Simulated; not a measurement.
# V2P2, PBE0: a self-consistent calculation at fixed positions

Program: an electronic-structure code (development build), plane waves with its own PAW datasets. The cell matches entry 9008921 of the Crystallography Open Database, at 1.000 times its volume per atom.

## Input

Lengths are in Å, energies in eV and positions fractional. Keys for the starting density, mixing and convergence are left out.

```yaml
crystal:
  lattice:
    - [1.590227, 2.754353, 0.0]
    - [-1.590227, 2.754353, 0.0]
    - [0.0, 0.0, 6.220887]
  atoms:
    - { symbol: V, position: [0.0, 0.0, 0.0], spin: 2.0 }
    - { symbol: V, position: [0.0, 0.0, 0.5], spin: -2.0 }
    - { symbol: P, position: [0.33333, 0.33334, 0.25] }
    - { symbol: P, position: [0.66666, 0.66667, 0.75] }
kpoints:
  mp_grid: { grid: [6, 6, 3], shift: [0, 0, 0] }
magnetization:
  spin_polarized: true
scf:
  occupations: { method: fermi_dirac, width: 0.0123 }
hamiltonian:
  pseudopotentials: { kind: paw }
  xc: pbe0
basis:
  ecutwfc: 420
```

## Result

- Free energy: -7338.5994 eV per cell, -1834.6498 eV per atom (its zero depends on the PAW datasets)
- Energy extrapolated to zero smearing: -7338.5993 eV per cell
- Valence electrons: 36
- k-points at the start of the run: 17
- Spin: collinear
- Total spin moment of the cell: about 0.0 μB

Electrons near each atom are the smooth valence density's integral over a sphere (radii in Å: V 1.40, P 1.39). The spheres may overlap, only waves up to 11 Å⁻¹ are summed, and the values aren't ionic charges. The spin moments are the program's own, from other spheres that don't overlap.

| Atom | Electrons | Spin moment, μB |
|---|---|---|
| V 1 | 12.56 | 0.89 |
| V 2 | 12.56 | -0.91 |
| P 3 | 5.01 | 0.00 |
| P 4 | 5.01 | 0.00 |

Long-wave Fourier components of the smooth valence density, as its integral over the cell times exp(-iG·r), in electrons:

| h k l | d, Å | Re | Im |
|---|---|---|---|
| 0 0 2 | 3.110 | 13.2 | 0.00 |
| 1 0 0 | 2.754 | 14.1 | 0.00 |
| 0 1 0 | 2.754 | 14.1 | 0.00 |
| 1 1 0 | 2.754 | 14.1 | 0.00 |
| 1 0 1 | 2.518 | -1.89 | 0.00 |
| 1 0 -1 | 2.518 | 1.89 | 0.00 |
| 0 1 1 | 2.518 | -1.89 | 0.00 |
| 0 1 -1 | 2.518 | 1.89 | 0.00 |
| 1 1 1 | 2.518 | 1.89 | 0.00 |
| 1 1 -1 | 2.518 | -1.89 | 0.00 |
| 0 1 2 | 2.062 | 12.1 | 0.00 |
| 0 1 -2 | 2.062 | 12.1 | 0.00 |
| 1 0 2 | 2.062 | 12.1 | 0.00 |
| 1 0 -2 | 2.062 | 12.1 | 0.00 |

This state isn't known to be the ground state.
